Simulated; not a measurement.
# Ba4Au4, a composed functional: a self-consistent calculation at fixed positions

Program: an electronic-structure code (development build), plane waves with its own PAW datasets. The cell is strained, with displaced atoms. It was generated, and needn't be a real material.

## Input

Lengths are in Å, energies in eV and positions fractional. Keys for the starting density, mixing and convergence are left out.

```yaml
crystal:
  lattice:
    - [8.081018, -0.020903, -0.124867]
    - [-0.012372, 4.849033, 0.112567]
    - [-0.095817, 0.14594, 6.322776]
  atoms:
    - { symbol: Ba, position: [0.177342, 0.268447, 0.601594] }
    - { symbol: Ba, position: [0.304003, 0.711583, 0.138324] }
    - { symbol: Ba, position: [0.680463, 0.235489, 0.842979] }
    - { symbol: Ba, position: [0.831563, 0.691764, 0.324641] }
    - { symbol: Au, position: [0.037775, 0.220468, 0.1422] }
    - { symbol: Au, position: [0.478262, 0.743179, 0.660242] }
    - { symbol: Au, position: [0.539362, 0.244698, 0.369911] }
    - { symbol: Au, position: [0.938416, 0.779755, 0.916446] }
kpoints:
  mp_grid: { grid: [3, 4, 3], shift: [0.5, 0.5, 0.5] }
magnetization:
  spin_polarized: false
scf:
  occupations: { method: fermi_dirac }
  lower_state_search: "off"
hamiltonian:
  pseudopotentials: { kind: paw }
  xc: { exchange: { b88: 0.21, rpw86: 0.79 }, correlation: pbe }
basis:
  ecutwfc: 420
```

## Result

- Free energy: -76883.2942 eV per cell, -9610.4118 eV per atom (its zero depends on the PAW datasets)
- Energy extrapolated to zero smearing: -76883.2129 eV per cell
- Valence electrons: 116
- k-points at the start of the run: 18
- Spin: not polarised

Electrons near each atom are the smooth valence density's integral over a sphere (radii in Å: Ba 1.40, Au 1.40). The spheres may overlap, only waves up to 11 Å⁻¹ are summed, and the values aren't ionic charges.

| Atom | Electrons |
|---|---|
| Ba 1 | 7.39 |
| Ba 2 | 7.41 |
| Ba 3 | 7.43 |
| Ba 4 | 7.47 |
| Au 5 | 17.94 |
| Au 6 | 17.84 |
| Au 7 | 17.84 |
| Au 8 | 17.94 |

Long-wave Fourier components of the smooth valence density, as its integral over the cell times exp(-iG·r), in electrons:

| h k l | d, Å | Re | Im |
|---|---|---|---|
| 1 0 0 | 8.078 | 0.33 | 3.94 |
| 0 0 1 | 6.316 | 4.21 | -4.48 |
| 1 0 -1 | 5.051 | 37.2 | 11.3 |
| 1 0 1 | 4.904 | 32.2 | -5.74 |
| 0 1 0 | 4.845 | 1.74 | -0.52 |
| 1 -1 0 | 4.163 | 6.95 | 1.47 |
| 1 1 0 | 4.148 | 1.69 | 0.79 |
| 2 0 0 | 4.039 | 36.4 | 0.15 |
| 0 1 1 | 3.933 | -20.5 | 8.80 |
| 0 1 -1 | 3.761 | 29.5 | 6.61 |
| 1 -1 -1 | 3.567 | 10.7 | -0.06 |
| 1 1 1 | 3.506 | 7.19 | 3.32 |
| 2 0 -1 | 3.451 | 6.95 | 9.03 |
| 1 1 -1 | 3.429 | 1.13 | 2.42 |

This state isn't known to be the ground state.
